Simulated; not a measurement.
# Cr4N6Ag4, a composed functional: a self-consistent calculation at fixed positions

Program: an electronic-structure code (development build), plane waves with its own PAW datasets. The cell is a known structure type with other elements put in, at an estimated volume. It was generated, and needn't be a real material.

## Input

Lengths are in Å, energies in eV and positions fractional. Keys for the starting density, mixing and convergence are left out.

```yaml
crystal:
  lattice:
    - [0.0, 5.95570333, 0.0]
    - [5.95570333, 0.0, 0.0]
    - [2.97785166, 2.97785166, -5.40695271]
  atoms:
    - { symbol: Cr, position: [0.5, 0.5, 0.0] }
    - { symbol: Cr, position: [0.5, 0.0, 0.5] }
    - { symbol: Cr, position: [0.0, 0.5, 0.0] }
    - { symbol: Cr, position: [0.5, 0.5, 0.5] }
    - { symbol: "N", position: [0.394, 0.144, 0.712] }
    - { symbol: "N", position: [0.144, 0.394, 0.212] }
    - { symbol: "N", position: [0.606, 0.856, 0.288] }
    - { symbol: "N", position: [0.856, 0.606, 0.788] }
    - { symbol: Ag, position: [0.0, 0.0, 0.0] }
    - { symbol: Ag, position: [0.0, 0.5, 0.5] }
    - { symbol: Ag, position: [0.5, 0.0, 0.0] }
    - { symbol: Ag, position: [0.0, 0.0, 0.5] }
    - { symbol: "N", position: [0.625, 0.375, 0.25] }
    - { symbol: "N", position: [0.375, 0.625, 0.75] }
kpoints:
  mp_grid: { grid: [4, 4, 4], shift: [0.0, 0.0, 0.0] }
magnetization:
  spin_polarized: false
scf:
  occupations: { method: fermi_dirac }
  lower_state_search: "off"
hamiltonian:
  pseudopotentials: { kind: paw }
  xc:
    exchange: { pbe: { weight: 1.0, kappa: 1.004, mu: 0.2248 } }
    correlation: pbesol
basis:
  ecutwfc: 420
```

## Result

- Free energy: -46278.8935 eV per cell, -3305.6353 eV per atom (its zero depends on the PAW datasets)
- Energy extrapolated to zero smearing: -46278.6246 eV per cell
- Valence electrons: 162
- k-points at the start of the run: 13
- Spin: not polarised

Electrons near each atom are the smooth valence density's integral over a sphere (radii in Å: Cr 1.40, N 1.02, Ag 1.40). The spheres may overlap, only waves up to 11 Å⁻¹ are summed, and the values aren't ionic charges.

| Atom | Electrons |
|---|---|
| Cr 1 | 14.05 |
| Cr 2 | 14.05 |
| Cr 3 | 14.05 |
| Cr 4 | 14.05 |
| N 5 | 4.92 |
| N 6 | 4.92 |
| N 7 | 4.92 |
| N 8 | 4.92 |
| Ag 9 | 18.08 |
| Ag 10 | 18.08 |
| Ag 11 | 18.08 |
| Ag 12 | 18.08 |
| N 13 | 4.89 |
| N 14 | 4.89 |

Long-wave Fourier components of the smooth valence density, as its integral over the cell times exp(-iG·r), in electrons:

| h k l | d, Å | Re | Im |
|---|---|---|---|
| 0 1 0 | 5.217 | 1.02 | 0.00 |
| 0 1 1 | 5.217 | 1.02 | 0.00 |
| 1 0 0 | 5.217 | 1.02 | 0.00 |
| 1 0 1 | 5.217 | -1.02 | 0.00 |
| 1 1 0 | 3.322 | -6.86 | 0.00 |
| 1 1 2 | 3.322 | 6.86 | 0.00 |
| 1 -1 1 | 3.322 | 6.86 | 0.00 |
| 1 -1 -1 | 3.322 | -6.86 | 0.00 |
| 0 1 2 | 3.084 | 8.20 | 0.00 |
| 0 1 -1 | 3.084 | 8.20 | 0.00 |
| 1 0 2 | 3.084 | 8.20 | 0.00 |
| 1 0 -1 | 3.084 | -8.20 | 0.00 |
| 0 2 1 | 2.978 | 20.2 | 0.00 |
| 2 0 1 | 2.978 | -20.2 | 0.00 |

This state isn't known to be the ground state.
